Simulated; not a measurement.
# O5FBa2YRu, PBE: a self-consistent calculation at fixed positions

Program: an electronic-structure code (development build), plane waves with its own PAW datasets. The cell is a crystal's, with a point defect. It was generated, and needn't be a real material.

## Input

Lengths are in Å, energies in eV and positions fractional. Keys for the starting density, mixing and convergence are left out.

```yaml
crystal:
  lattice:
    - [0.028635, 4.219264, 4.16755]
    - [4.242752, -0.017946, 4.214131]
    - [4.276401, 4.299494, -0.051595]
  atoms:
    - { symbol: O, position: [0.720235, 0.254482, 0.282651] }
    - { symbol: O, position: [0.287077, 0.705132, 0.25812] }
    - { symbol: O, position: [0.257763, 0.761923, 0.736471] }
    - { symbol: F, position: [0.756278, 0.262648, 0.727503] }
    - { symbol: O, position: [0.275598, 0.251257, 0.75226] }
    - { symbol: O, position: [0.737694, 0.731728, 0.248267] }
    - { symbol: Ba, position: [0.254589, 0.289837, 0.220789] }
    - { symbol: Ba, position: [0.745272, 0.719103, 0.7706] }
    - { symbol: "Y", position: [0.000918, 0.986947, 0.026604] }
    - { symbol: Ru, position: [0.494407, 0.492451, 0.511568] }
kpoints:
  mp_grid: { grid: [4, 4, 4], shift: [0.0, 0.5, 0.5] }
magnetization:
  spin_polarized: false
scf:
  occupations: { method: fermi_dirac }
  lower_state_search: "off"
hamiltonian:
  pseudopotentials: { kind: paw }
  xc: pbe
basis:
  ecutwfc: 420
```

## Result

- Free energy: -25281.7936 eV per cell, -2528.1794 eV per atom (its zero depends on the PAW datasets)
- Energy extrapolated to zero smearing: -25281.6680 eV per cell
- Valence electrons: 84
- k-points at the start of the run: 32
- Spin: not polarised

Electrons near each atom are the smooth valence density's integral over a sphere (radii in Å: O 0.95, F 0.96, Ba 1.40, Y 1.40, Ru 1.40). The spheres may overlap, only waves up to 11 Å⁻¹ are summed, and the values aren't ionic charges.

| Atom | Electrons |
|---|---|
| O 1 | 5.66 |
| O 2 | 5.67 |
| O 3 | 5.63 |
| F 4 | 6.74 |
| O 5 | 5.66 |
| O 6 | 5.65 |
| Ba 7 | 7.37 |
| Ba 8 | 7.35 |
| Y 9 | 9.17 |
| Ru 10 | 15.56 |

Long-wave Fourier components of the smooth valence density, as its integral over the cell times exp(-iG·r), in electrons:

| h k l | d, Å | Re | Im |
|---|---|---|---|
| 0 0 1 | 4.963 | -5.63 | 0.55 |
| 0 1 0 | 4.911 | -10.2 | -0.92 |
| 1 1 1 | 4.883 | -6.03 | 0.04 |
| 1 0 0 | 4.840 | -8.85 | 0.44 |
| 1 0 1 | 4.267 | 18.0 | -1.54 |
| 0 1 1 | 4.245 | 19.5 | 2.42 |
| 1 1 0 | 4.216 | 19.9 | 1.42 |
| 0 1 -1 | 3.034 | 11.4 | 1.42 |
| 1 1 2 | 3.032 | 11.6 | -1.47 |
| 1 0 -1 | 2.993 | 13.4 | -0.88 |
| 1 2 1 | 2.990 | 13.2 | 1.56 |
| 1 -1 0 | 2.988 | 12.0 | -0.33 |
| 2 1 1 | 2.965 | 11.8 | 1.56 |
| 1 0 2 | 2.596 | -3.06 | -1.64 |

This state isn't known to be the ground state.
